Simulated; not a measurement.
# Pd6Be2, r2SCANh: a self-consistent calculation at fixed positions

Program: an electronic-structure code (development build), plane waves with its own PAW datasets. The cell is a crystal's, with a point defect. It was generated, and needn't be a real material.

## Input

Lengths are in Å, energies in eV and positions fractional. Keys for the starting density, mixing and convergence are left out.

```yaml
crystal:
  lattice:
    - [0.0932, 0.015863, 5.492044]
    - [4.598075, -3.283708, 2.812022]
    - [4.485988, 3.257034, -2.661933]
  atoms:
    - { symbol: Pd, position: [0.502898, 0.002477, 0.489577] }
    - { symbol: Pd, position: [0.002791, 0.002226, 0.504411] }
    - { symbol: Pd, position: [0.503499, 0.477009, 0.005717] }
    - { symbol: Pd, position: [0.976575, 0.497266, 0.011085] }
    - { symbol: Pd, position: [0.477349, 0.002216, 0.985559] }
    - { symbol: Be, position: [0.511276, 0.49118, 0.487871] }
    - { symbol: Pd, position: [0.012071, 0.470668, 0.504517] }
    - { symbol: Be, position: [0.008209, 0.99217, 0.988746] }
kpoints:
  mp_grid: { grid: [3, 2, 2], shift: [0, 0, 0] }
magnetization:
  spin_polarized: false
scf:
  occupations: { method: fermi_dirac, width: 0.1377 }
hamiltonian:
  pseudopotentials: { kind: paw }
  xc: r2scanh
basis:
  ecutwfc: 500
```

## Result

The hybrid ran on the mesh above. Its free energy and density were then corrected to a 4×4×4 mesh, by adding the change that an r2SCAN run showed between the two meshes.

- Free energy: -42092.7850 eV per cell, -5261.5981 eV per atom (its zero depends on the PAW datasets)
- Valence electrons: 112
- k-points at the start of the run: 8
- Spin: not polarised

Electrons near each atom are the smooth valence density's integral over a sphere (radii in Å: Pd 1.40, Be 1.31). The spheres may overlap, only waves up to 11 Å⁻¹ are summed, and the values aren't ionic charges.

| Atom | Electrons |
|---|---|
| Pd 1 | 17.01 |
| Pd 2 | 17.02 |
| Pd 3 | 17.01 |
| Pd 4 | 17.02 |
| Pd 5 | 16.99 |
| Be 6 | 1.06 |
| Pd 7 | 17.00 |
| Be 8 | 1.07 |

Long-wave Fourier components of the smooth valence density, as its integral over the cell times exp(-iG·r), in electrons:

| h k l | d, Å | Re | Im |
|---|---|---|---|
| 0 1 0 | 5.331 | 0.42 | -6.06 |
| 0 0 1 | 5.301 | -0.06 | -0.39 |
| 1 1 0 | 4.769 | -27.7 | -4.20 |
| 1 0 -1 | 4.630 | -28.1 | 1.21 |
| 0 1 1 | 4.540 | -27.6 | 2.76 |
| 1 0 0 | 4.221 | -0.05 | -0.67 |
| 1 1 -1 | 4.197 | 0.02 | -1.01 |
| 0 1 -1 | 3.278 | -23.9 | -1.19 |
| 1 2 0 | 3.128 | -0.20 | 1.13 |
| 1 1 1 | 3.126 | 0.28 | -0.67 |
| 1 -1 -1 | 3.058 | -0.17 | -8.48 |
| 1 0 -2 | 3.038 | -0.34 | 5.19 |
| 0 2 1 | 2.754 | 0.28 | -0.38 |
| 2 1 -1 | 2.745 | -20.6 | -1.51 |

This state isn't known to be the ground state.
